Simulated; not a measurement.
# InOH7N2, revPBE: a self-consistent calculation at fixed positions

Program: an electronic-structure code (development build), plane waves with its own PAW datasets. The system is an isolated atom, molecule or cluster in a periodic box.

## Input

Lengths are in Å, energies in eV and positions fractional. Keys for the starting density, mixing and convergence are left out.

```yaml
crystal:
  lattice:
    - [12.007023, 0.0, 0.0]
    - [0.0, 12.796872, 0.0]
    - [0.0, 0.0, 11.84803]
  atoms:
    - { symbol: In, position: [0.465490989, 0.479171561, 0.477031593] }
    - { symbol: O, position: [0.335849953, 0.413179134, 0.578121311] }
    - { symbol: H, position: [0.347679272, 0.424056058, 0.659643173] }
    - { symbol: "N", position: [0.6018098, 0.393053839, 0.432169105] }
    - { symbol: H, position: [0.664150047, 0.402214393, 0.490808674] }
    - { symbol: H, position: [0.58381932, 0.315120608, 0.431251416] }
    - { symbol: H, position: [0.633441164, 0.412385388, 0.355640725] }
    - { symbol: "N", position: [0.449359778, 0.630057369, 0.417510635] }
    - { symbol: H, position: [0.483493654, 0.684879392, 0.472858065] }
    - { symbol: H, position: [0.487145364, 0.642043279, 0.340356827] }
    - { symbol: H, position: [0.365708887, 0.651670088, 0.40492482] }
kpoints:
  mp_grid: { grid: [1, 1, 1], shift: [0.0, 0.0, 0.0] }
magnetization:
  spin_polarized: false
scf:
  occupations: { method: gaussian, width: 0.0236 }
  lower_state_search: "off"
hamiltonian:
  pseudopotentials: { kind: paw }
  xc: revpbe
basis:
  ecutwfc: 420
```

## Result

- Free energy: -7053.1663 eV per cell, -641.1969 eV per atom (its zero depends on the PAW datasets)
- Energy extrapolated to zero smearing: -7053.1663 eV per cell
- Valence electrons: 36
- k-points at the start of the run: 1
- Spin: not polarised

Electrons near each atom are the smooth valence density's integral over a sphere (radii in Å: In 1.40, O 0.95, H 0.66, N 1.02). The spheres may overlap, only waves up to 11 Å⁻¹ are summed, and the values aren't ionic charges.

| Atom | Electrons |
|---|---|
| In 1 | 11.71 |
| O 2 | 5.74 |
| H 3 | 1.01 |
| N 4 | 5.55 |
| H 5 | 0.93 |
| H 6 | 0.95 |
| H 7 | 0.96 |
| N 8 | 5.48 |
| H 9 | 0.90 |
| H 10 | 0.93 |
| H 11 | 0.89 |

Long-wave Fourier components of the smooth valence density, as its integral over the cell times exp(-iG·r), in electrons:

| h k l | d, Å | Re | Im |
|---|---|---|---|
| 0 1 0 | 12.797 | -29.0 | -4.31 |
| 1 0 0 | 12.007 | -28.6 | -6.30 |
| 0 0 1 | 11.848 | -31.3 | -5.11 |
| 1 1 0 | 8.756 | 24.4 | 7.25 |
| 1 -1 0 | 8.756 | 21.9 | 3.83 |
| 0 1 1 | 8.694 | 28.0 | 7.37 |
| 0 1 -1 | 8.694 | 23.0 | 0.66 |
| 1 0 1 | 8.434 | 28.6 | 11.0 |
| 1 0 -1 | 8.434 | 21.7 | -0.26 |
| 1 1 1 | 7.042 | -26.4 | -14.1 |
| 1 1 -1 | 7.042 | -17.0 | 0.88 |
| 1 -1 1 | 7.042 | -20.6 | -3.42 |
| 1 -1 -1 | 7.042 | -18.4 | -2.56 |
| 0 2 0 | 6.398 | 13.8 | 8.59 |

This state isn't known to be the ground state.
